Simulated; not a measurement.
# La4Rh4Si4, r2SCAN: a self-consistent calculation at fixed positions

Program: an electronic-structure code (development build), plane waves with its own PAW datasets. The cell is a known structure type with other elements put in, at an estimated volume. It was generated, and needn't be a real material.

## Input

Lengths are in Å, energies in eV and positions fractional. Keys for the starting density, mixing and convergence are left out.

```yaml
crystal:
  lattice:
    - [6.376352, 0.0, 0.0]
    - [0.0, 6.376352, 0.0]
    - [0.0, 0.0, 6.376352]
  atoms:
    - { symbol: La, position: [0.1325, 0.1325, 0.1325] }
    - { symbol: La, position: [0.3675, 0.8675, 0.6325] }
    - { symbol: La, position: [0.6325, 0.3675, 0.8675] }
    - { symbol: La, position: [0.8675, 0.6325, 0.3675] }
    - { symbol: Rh, position: [0.423, 0.423, 0.423] }
    - { symbol: Rh, position: [0.077, 0.577, 0.923] }
    - { symbol: Rh, position: [0.923, 0.077, 0.577] }
    - { symbol: Rh, position: [0.577, 0.923, 0.077] }
    - { symbol: Si, position: [0.839, 0.839, 0.839] }
    - { symbol: Si, position: [0.661, 0.161, 0.339] }
    - { symbol: Si, position: [0.339, 0.661, 0.161] }
    - { symbol: Si, position: [0.161, 0.339, 0.661] }
kpoints:
  mp_grid: { grid: [3, 3, 3], shift: [0.5, 0.5, 0.5] }
magnetization:
  spin_polarized: false
scf:
  occupations: { method: fermi_dirac, width: 0.0263 }
  lower_state_search: "off"
hamiltonian:
  pseudopotentials: { kind: paw }
  xc: r2scan
basis:
  ecutwfc: 500
```

## Result

- Free energy: -53288.7819 eV per cell, -4440.7318 eV per atom (its zero depends on the PAW datasets)
- Energy extrapolated to zero smearing: -53288.7765 eV per cell
- Valence electrons: 128
- k-points at the start of the run: 4
- Spin: not polarised

Electrons near each atom are the smooth valence density's integral over a sphere (radii in Å: La 1.40, Rh 1.40, Si 1.40). The spheres may overlap, only waves up to 11 Å⁻¹ are summed, and the values aren't ionic charges.

| Atom | Electrons |
|---|---|
| La 1 | 8.17 |
| La 2 | 8.17 |
| La 3 | 8.17 |
| La 4 | 8.17 |
| Rh 5 | 16.61 |
| Rh 6 | 16.61 |
| Rh 7 | 16.61 |
| Rh 8 | 16.61 |
| Si 9 | 3.77 |
| Si 10 | 3.77 |
| Si 11 | 3.77 |
| Si 12 | 3.77 |

Long-wave Fourier components of the smooth valence density, as its integral over the cell times exp(-iG·r), in electrons:

| h k l | d, Å | Re | Im |
|---|---|---|---|
| 0 1 1 | 4.509 | 0.00 | 13.7 |
| 0 1 -1 | 4.509 | 0.00 | 13.7 |
| 1 0 1 | 4.509 | 0.00 | 13.7 |
| 1 0 -1 | 4.509 | 0.00 | -13.7 |
| 1 1 0 | 4.509 | 0.00 | 13.7 |
| 1 -1 0 | 4.509 | 0.00 | 13.7 |
| 1 1 1 | 3.681 | -27.1 | 9.35 |
| 1 1 -1 | 3.681 | -27.1 | -9.35 |
| 1 -1 1 | 3.681 | -27.1 | -9.35 |
| 1 -1 -1 | 3.681 | -27.1 | 9.35 |
| 0 0 2 | 3.188 | 21.8 | 0.00 |
| 0 2 0 | 3.188 | 21.8 | 0.00 |
| 2 0 0 | 3.188 | 21.8 | 0.00 |
| 0 1 2 | 2.852 | 0.00 | -38.0 |

This state isn't known to be the ground state.
